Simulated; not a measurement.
# IrBiCa3, PBE with spin-orbit coupling: a self-consistent calculation at fixed positions

Program: an electronic-structure code (development build), plane waves with its own PAW datasets. The cell is a known structure type with other elements put in, at an estimated volume. It was generated, and needn't be a real material.

## Input

Lengths are in Å, energies in eV and positions fractional. Keys for the starting density, mixing and convergence are left out.

```yaml
crystal:
  lattice:
    - [4.960038, 0.0, 0.0]
    - [0.0, 4.960038, 0.0]
    - [0.0, 0.0, 4.960038]
  atoms:
    - { symbol: Ir, position: [0.5, 0.5, 0.5], spin: 1, spin_axis: [0.0, 0.0, 1.0] }
    - { symbol: Bi, position: [0.0, 0.0, 0.0] }
    - { symbol: Ca, position: [0.0, 0.5, 0.5] }
    - { symbol: Ca, position: [0.5, 0.0, 0.5] }
    - { symbol: Ca, position: [0.5, 0.5, 0.0] }
kpoints:
  mp_grid: { grid: [4, 4, 4], shift: [0.5, 0.5, 0.5] }
magnetization:
  noncollinear: true
  spin_orbit: true
scf:
  occupations: { method: fermi_dirac }
hamiltonian:
  pseudopotentials: { kind: paw_fr }
  xc: pbe
basis:
  ecutwfc: 420
```

## Result

- Free energy: -29856.6730 eV per cell, -5971.3346 eV per atom (its zero depends on the PAW datasets)
- Energy extrapolated to zero smearing: -29856.6663 eV per cell
- Valence electrons: 62
- k-points at the start of the run: 6
- Spin: spinor wavefunctions, with every site's spin moment under 0.01 μB

Electrons near each atom are the smooth valence density's integral over a sphere (radii in Å: Ir 1.40, Bi 1.40, Ca 1.40). The spheres may overlap, only waves up to 11 Å⁻¹ are summed, and the values aren't ionic charges.

| Atom | Electrons |
|---|---|
| Ir 1 | 16.54 |
| Bi 2 | 12.99 |
| Ca 3 | 8.88 |
| Ca 4 | 8.88 |
| Ca 5 | 8.88 |

Long-wave Fourier components of the smooth valence density, as its integral over the cell times exp(-iG·r), in electrons:

| h k l | d, Å | Re | Im |
|---|---|---|---|
| 0 0 1 | 4.960 | -10.1 | 0.00 |
| 0 1 0 | 4.960 | -10.1 | 0.00 |
| 1 0 0 | 4.960 | -10.1 | 0.00 |
| 0 1 1 | 3.507 | 14.6 | 0.00 |
| 0 1 -1 | 3.507 | 14.6 | 0.00 |
| 1 0 1 | 3.507 | 14.6 | 0.00 |
| 1 0 -1 | 3.507 | 14.6 | 0.00 |
| 1 1 0 | 3.507 | 14.6 | 0.00 |
| 1 -1 0 | 3.507 | 14.6 | 0.00 |
| 1 1 1 | 2.864 | 14.2 | 0.00 |
| 1 1 -1 | 2.864 | 14.2 | 0.00 |
| 1 -1 1 | 2.864 | 14.2 | 0.00 |
| 1 -1 -1 | 2.864 | 14.2 | 0.00 |
| 0 0 2 | 2.480 | 28.4 | 0.00 |

This state isn't known to be the ground state.
